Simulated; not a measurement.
# Au8, PBE: a self-consistent calculation at fixed positions

Program: an electronic-structure code (development build), plane waves with its own PAW datasets. The cell is strained, with displaced atoms. It was generated, and needn't be a real material.

## Input

Lengths are in Å, energies in eV and positions fractional. Keys for the starting density, mixing and convergence are left out.

```yaml
crystal:
  lattice:
    - [0.016619, 4.082802, 4.090102]
    - [4.167134, -0.025285, 4.132006]
    - [4.145742, 0.037131, -4.110614]
  atoms:
    - { symbol: Au, position: [0.001976, 0.992071, 0.008866] }
    - { symbol: Au, position: [0.004116, 0.493211, 0.014298] }
    - { symbol: Au, position: [0.490496, 0.006604, 0.986601] }
    - { symbol: Au, position: [0.008222, 0.988883, 0.500832] }
    - { symbol: Au, position: [0.503977, 0.505211, 0.013122] }
    - { symbol: Au, position: [0.995895, 0.494157, 0.506755] }
    - { symbol: Au, position: [0.49882, 0.006153, 0.488358] }
    - { symbol: Au, position: [0.485766, 0.519401, 0.485526] }
kpoints:
  mp_grid: { grid: [5, 4, 4], shift: [0.0, 0.5, 0.0] }
magnetization:
  spin_polarized: false
scf:
  occupations: { method: gaussian, width: 0.1021 }
  lower_state_search: "off"
hamiltonian:
  pseudopotentials: { kind: paw }
  xc: pbe
basis:
  ecutwfc: 420
```

## Result

- Free energy: -105194.4157 eV per cell, -13149.3020 eV per atom (its zero depends on the PAW datasets)
- Energy extrapolated to zero smearing: -105194.4089 eV per cell
- Valence electrons: 152
- k-points at the start of the run: 40
- Spin: not polarised

Electrons near each atom are the smooth valence density's integral over a sphere (radii in Å: Au 1.40). The spheres may overlap, only waves up to 11 Å⁻¹ are summed, and the values aren't ionic charges.

| Atom | Electrons |
|---|---|
| Au 1 | 17.84 |
| Au 2 | 17.83 |
| Au 3 | 17.83 |
| Au 4 | 17.84 |
| Au 5 | 17.84 |
| Au 6 | 17.84 |
| Au 7 | 17.83 |
| Au 8 | 17.85 |

Long-wave Fourier components of the smooth valence density, as its integral over the cell times exp(-iG·r), in electrons:

| h k l | d, Å | Re | Im |
|---|---|---|---|
| 0 1 0 | 4.797 | 0.07 | 1.78 |
| 0 0 1 | 4.790 | -0.07 | -4.03 |
| 1 1 0 | 4.758 | -0.01 | -1.56 |
| 1 0 -1 | 4.732 | 0.00 | -0.23 |
| 0 1 1 | 4.156 | 0.13 | 0.92 |
| 1 1 -1 | 4.121 | 0.00 | 2.58 |
| 1 0 0 | 4.114 | 0.06 | -2.84 |
| 1 2 0 | 2.934 | 0.05 | 7.71 |
| 0 1 -1 | 2.934 | -0.23 | -3.42 |
| 1 1 1 | 2.928 | -0.02 | -2.26 |
| 1 -1 -1 | 2.920 | 0.11 | 0.52 |
| 1 0 -2 | 2.919 | 0.07 | 5.96 |
| 2 1 -1 | 2.889 | -0.05 | 2.44 |
| 0 2 1 | 2.507 | 0.09 | -1.13 |

This state isn't known to be the ground state.
